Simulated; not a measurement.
# Si4Hf4Pt4, r2SCAN with spin-orbit coupling: a self-consistent calculation at fixed positions

Program: an electronic-structure code (development build), plane waves with its own PAW datasets. The cell is strained, with displaced atoms. It was generated, and needn't be a real material.

## Input

Lengths are in Å, energies in eV and positions fractional. Keys for the starting density, mixing and convergence are left out.

```yaml
crystal:
  lattice:
    - [6.643225, -0.000374, 0.001659]
    - [-0.000222, 3.937044, 0.000366]
    - [0.001901, 0.000708, 7.609964]
  atoms:
    - { symbol: Si, position: [0.738907, 0.152865, 0.607891] }
    - { symbol: Si, position: [0.746323, 0.823147, 0.157317] }
    - { symbol: Si, position: [0.229932, 0.222715, 0.896147] }
    - { symbol: Si, position: [0.224685, 0.814843, 0.389783] }
    - { symbol: Hf, position: [0.070347, 0.273869, 0.190804] }
    - { symbol: Hf, position: [0.462279, 0.695972, 0.67773] }
    - { symbol: Hf, position: [0.552075, 0.299857, 0.27429] }
    - { symbol: Hf, position: [0.958269, 0.739954, 0.77306] }
    - { symbol: Pt, position: [0.123844, 0.270187, 0.559404] }
    - { symbol: Pt, position: [0.39244, 0.804425, 0.069712] }
    - { symbol: Pt, position: [0.659092, 0.275756, 0.886848] }
    - { symbol: Pt, position: [0.835212, 0.737496, 0.471441] }
kpoints:
  mp_grid: { grid: [3, 5, 3], shift: [0.0, 0.5, 0.0] }
magnetization:
  noncollinear: true
  spin_orbit: true
scf:
  occupations: { method: fermi_dirac }
hamiltonian:
  pseudopotentials: { kind: paw_fr }
  xc: r2scan
basis:
  ecutwfc: 500
```

## Result

- Free energy: -115440.8029 eV per cell, -9620.0669 eV per atom (its zero depends on the PAW datasets)
- Energy extrapolated to zero smearing: -115440.7494 eV per cell
- Valence electrons: 192
- k-points at the start of the run: 23
- Spin: spinor wavefunctions, with every site's spin moment under 0.01 μB

Electrons near each atom are the smooth valence density's integral over a sphere (radii in Å: Si 1.40, Hf 1.40, Pt 1.40). The spheres may overlap, only waves up to 11 Å⁻¹ are summed, and the values aren't ionic charges.

| Atom | Electrons |
|---|---|
| Si 1 | 4.83 |
| Si 2 | 3.81 |
| Si 3 | 3.71 |
| Si 4 | 3.85 |
| Hf 5 | 24.07 |
| Hf 6 | 24.00 |
| Hf 7 | 24.14 |
| Hf 8 | 24.22 |
| Pt 9 | 17.38 |
| Pt 10 | 17.29 |
| Pt 11 | 17.25 |
| Pt 12 | 17.69 |

Long-wave Fourier components of the smooth valence density, as the integral over the cell of the density times exp(-iG·r), in electrons:

| h k l | d, Å | Re | Im |
|---|---|---|---|
| 0 0 1 | 7.610 | -6.80 | 5.27 |
| 1 0 0 | 6.643 | -2.17 | 4.16 |
| 1 0 1 | 5.006 | -19.2 | 2.07 |
| 1 0 -1 | 5.003 | -2.46 | -9.82 |
| 0 1 0 | 3.937 | -14.5 | -0.56 |
| 0 0 2 | 3.805 | -32.4 | -18.9 |
| 0 1 1 | 3.497 | -40.5 | -11.4 |
| 0 1 -1 | 3.497 | 53.5 | -7.03 |
| 1 -1 0 | 3.387 | 9.03 | 1.04 |
| 1 1 0 | 3.387 | -0.50 | -6.48 |
| 2 0 0 | 3.322 | 45.4 | -9.73 |
| 1 0 2 | 3.303 | -27.7 | -2.29 |
| 1 0 -2 | 3.301 | 34.6 | -2.94 |
| 1 1 1 | 3.095 | 8.78 | 1.96 |

This state isn't known to be the ground state.
